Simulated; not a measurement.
# Ga2Tl, r2SCAN with spin-orbit coupling: a self-consistent calculation at fixed positions

Program: an electronic-structure code (development build), plane waves with its own PAW datasets. The cell is a known structure type with other elements put in, at an estimated volume. It was generated, and needn't be a real material.

## Input

Lengths are in Å, energies in eV and positions fractional. Keys for the starting density, mixing and convergence are left out.

```yaml
crystal:
  lattice:
    - [3.167274, 0.0, 0.0]
    - [0.0, 3.167274, 0.0]
    - [0.0, 0.0, 6.534881]
  atoms:
    - { symbol: Ga, position: [0.5, 0.5, 0.295] }
    - { symbol: Ga, position: [0.5, 0.5, 0.705] }
    - { symbol: Tl, position: [0.0, 0.0, 0.0] }
kpoints:
  mp_grid: { grid: [6, 6, 3], shift: [0.5, 0.5, 0.0] }
magnetization:
  noncollinear: true
  spin_orbit: true
scf:
  occupations: { method: fermi_dirac }
hamiltonian:
  pseudopotentials: { kind: paw_fr }
  xc: r2scan
basis:
  ecutwfc: 500
```

## Result

- Free energy: -19000.0691 eV per cell, -6333.3564 eV per atom (its zero depends on the PAW datasets)
- Energy extrapolated to zero smearing: -19000.0428 eV per cell
- Valence electrons: 39
- k-points at the start of the run: 12
- Spin: spinor wavefunctions, with every site's spin moment under 0.01 μB

Electrons near each atom are the smooth valence density's integral over a sphere (radii in Å: Ga 1.40, Tl 1.40). The spheres may overlap, only waves up to 11 Å⁻¹ are summed, and the values aren't ionic charges.

| Atom | Electrons |
|---|---|
| Ga 1 | 11.81 |
| Ga 2 | 11.81 |
| Tl 3 | 11.44 |

Long-wave Fourier components of the smooth valence density, as its integral over the cell times exp(-iG·r), in electrons:

| h k l | d, Å | Re | Im |
|---|---|---|---|
| 0 0 1 | 6.535 | 4.57 | 0.00 |
| 0 0 2 | 3.267 | -8.44 | 0.00 |
| 0 1 0 | 3.167 | -11.3 | 0.00 |
| 1 0 0 | 3.167 | -11.3 | 0.00 |
| 0 1 1 | 2.850 | 11.5 | 0.00 |
| 0 1 -1 | 2.850 | 11.5 | 0.00 |
| 1 0 1 | 2.850 | 11.5 | 0.00 |
| 1 0 -1 | 2.850 | 11.5 | 0.00 |
| 0 1 2 | 2.274 | 17.6 | 0.00 |
| 0 1 -2 | 2.274 | 17.6 | 0.00 |
| 1 0 2 | 2.274 | 17.6 | 0.00 |
| 1 0 -2 | 2.274 | 17.6 | 0.00 |
| 1 1 0 | 2.240 | 19.8 | 0.00 |
| 1 -1 0 | 2.240 | 19.8 | 0.00 |

This state isn't known to be the ground state.
